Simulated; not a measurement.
# TlCs2F6Bi, a composed functional: a self-consistent calculation at fixed positions

Program: an electronic-structure code (development build), plane waves with its own PAW datasets. The cell is disordered. It was generated, and needn't be a real material.

## Input

Lengths are in Å, energies in eV and positions fractional. Keys for the starting density, mixing and convergence are left out.

```yaml
crystal:
  lattice:
    - [6.457946, 1.707735, -0.978553]
    - [1.241916, 6.399468, -0.091626]
    - [1.414947, 0.463306, 6.278484]
  atoms:
    - { symbol: Tl, position: [0.485171, 0.884142, 0.144665] }
    - { symbol: Cs, position: [0.895688, 0.638486, 0.714976] }
    - { symbol: Cs, position: [0.552863, 0.323232, 0.416128] }
    - { symbol: F, position: [0.06777, 0.629248, 0.248131] }
    - { symbol: F, position: [0.271429, 0.421386, 0.028285] }
    - { symbol: F, position: [0.299812, 0.102471, 0.826822] }
    - { symbol: F, position: [0.934725, 0.049289, 0.911618] }
    - { symbol: F, position: [0.921776, 0.454021, 0.185634] }
    - { symbol: F, position: [0.156255, 0.830742, 0.078991] }
    - { symbol: Bi, position: [0.151077, 0.030203, 0.516183] }
kpoints:
  mp_grid: { grid: [3, 3, 3], shift: [0.0, 0.5, 0.5] }
magnetization:
  spin_polarized: false
scf:
  occupations: { method: fermi_dirac }
  lower_state_search: "off"
hamiltonian:
  pseudopotentials: { kind: paw }
  xc: { exchange: { rpbe: 0.6, b88: 0.4 }, correlation: vwn5 }
basis:
  ecutwfc: 420
```

## Result

- Free energy: -40501.1709 eV per cell, -4050.1171 eV per atom (its zero depends on the PAW datasets)
- Energy extrapolated to zero smearing: -40500.9981 eV per cell
- Valence electrons: 88
- k-points at the start of the run: 14
- Spin: not polarised

Electrons near each atom are the smooth valence density's integral over a sphere (radii in Å: Tl 1.40, Cs 1.40, F 0.96, Bi 1.40). The spheres may overlap, only waves up to 11 Å⁻¹ are summed, and the values aren't ionic charges.

| Atom | Electrons |
|---|---|
| Tl 1 | 11.16 |
| Cs 2 | 6.70 |
| Cs 3 | 6.70 |
| F 4 | 6.51 |
| F 5 | 6.58 |
| F 6 | 6.62 |
| F 7 | 6.56 |
| F 8 | 6.57 |
| F 9 | 6.55 |
| Bi 10 | 12.61 |

Long-wave Fourier components of the smooth valence density, as its integral over the cell times exp(-iG·r), in electrons:

| h k l | d, Å | Re | Im |
|---|---|---|---|
| 0 0 1 | 6.413 | 11.3 | -12.0 |
| 1 0 0 | 6.080 | 14.4 | -20.4 |
| 0 1 0 | 5.864 | 10.9 | 3.30 |
| 1 1 0 | 5.578 | -5.26 | -7.57 |
| 1 0 1 | 4.525 | -1.54 | -0.75 |
| 0 1 1 | 4.482 | 7.10 | 17.3 |
| 1 1 1 | 4.458 | -3.72 | 6.72 |
| 1 0 -1 | 4.307 | 1.39 | -7.59 |
| 0 1 -1 | 4.189 | -9.66 | -4.41 |
| 1 1 -1 | 3.997 | -7.61 | 4.18 |
| 1 -1 0 | 3.533 | -3.63 | -14.8 |
| 2 1 0 | 3.346 | 5.26 | 0.59 |
| 1 2 0 | 3.238 | 11.2 | -21.7 |
| 0 0 2 | 3.207 | 3.32 | -8.30 |

This state isn't known to be the ground state.
